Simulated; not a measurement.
# Fe2Si4, PBE: a self-consistent calculation at fixed positions

Program: an electronic-structure code (development build), plane waves with its own PAW datasets. The cell matches entry 5910046 of the Crystallography Open Database, at 0.971 times its volume per atom.

## Input

Lengths are in Å, energies in eV and positions fractional. Keys for the starting density, mixing and convergence are left out.

```yaml
crystal:
  lattice:
    - [5.32708582, 0.0, 0.0]
    - [0.0, 2.66354291, 0.0]
    - [0.0, 0.0, 5.03003642]
  atoms:
    - { symbol: Fe, position: [0.0, 0.0, 0.0], spin: 4, spin_axis: [0.55907, 0.55965, -0.61175] }
    - { symbol: Fe, position: [0.5, 0.0, 0.0], spin: 4, spin_axis: [0.62157, 0.78103, -0.06034] }
    - { symbol: Si, position: [0.25, 0.5, 0.27] }
    - { symbol: Si, position: [0.75, 0.5, 0.27] }
    - { symbol: Si, position: [0.25, 0.5, 0.73] }
    - { symbol: Si, position: [0.75, 0.5, 0.73] }
kpoints:
  mp_grid: { grid: [4, 7, 4], shift: [0.0, 0.0, 0.5] }
magnetization:
  noncollinear: true
  spin_orbit: false
scf:
  occupations: { method: fermi_dirac }
hamiltonian:
  pseudopotentials: { kind: paw }
  xc: pbe
basis:
  ecutwfc: 420
```

## Result

- Free energy: -11506.3886 eV per cell, -1917.7314 eV per atom (its zero depends on the PAW datasets)
- Energy extrapolated to zero smearing: -11506.3547 eV per cell
- Valence electrons: 48
- k-points at the start of the run: 24
- Spin: spinor wavefunctions, with every site's spin moment under 0.01 μB

Electrons near each atom are the smooth valence density's integral over a sphere (radii in Å: Fe 1.40, Si 1.40). The spheres may overlap, only waves up to 11 Å⁻¹ are summed, and the values aren't ionic charges.

| Atom | Electrons |
|---|---|
| Fe 1 | 16.91 |
| Fe 2 | 16.91 |
| Si 3 | 3.99 |
| Si 4 | 3.99 |
| Si 5 | 3.99 |
| Si 6 | 3.99 |

Long-wave Fourier components of the smooth valence density, as its integral over the cell times exp(-iG·r), in electrons:

| h k l | d, Å | Re | Im |
|---|---|---|---|
| 0 0 1 | 5.030 | 26.9 | 0.00 |
| 0 1 0 | 2.663 | 18.5 | 0.00 |
| 2 0 0 | 2.663 | 18.5 | 0.00 |
| 0 0 2 | 2.515 | 18.4 | 0.00 |
| 0 1 1 | 2.354 | 19.7 | 0.00 |
| 0 1 -1 | 2.354 | 19.7 | 0.00 |
| 2 0 1 | 2.354 | 19.7 | 0.00 |
| 2 0 -1 | 2.354 | 19.7 | 0.00 |
| 2 1 0 | 1.883 | 15.7 | 0.00 |
| 2 -1 0 | 1.883 | 15.7 | 0.00 |
| 0 1 2 | 1.829 | 14.6 | 0.00 |
| 0 1 -2 | 1.829 | 14.6 | 0.00 |
| 2 0 2 | 1.829 | 14.6 | 0.00 |
| 2 0 -2 | 1.829 | 14.6 | 0.00 |

This state isn't known to be the ground state.
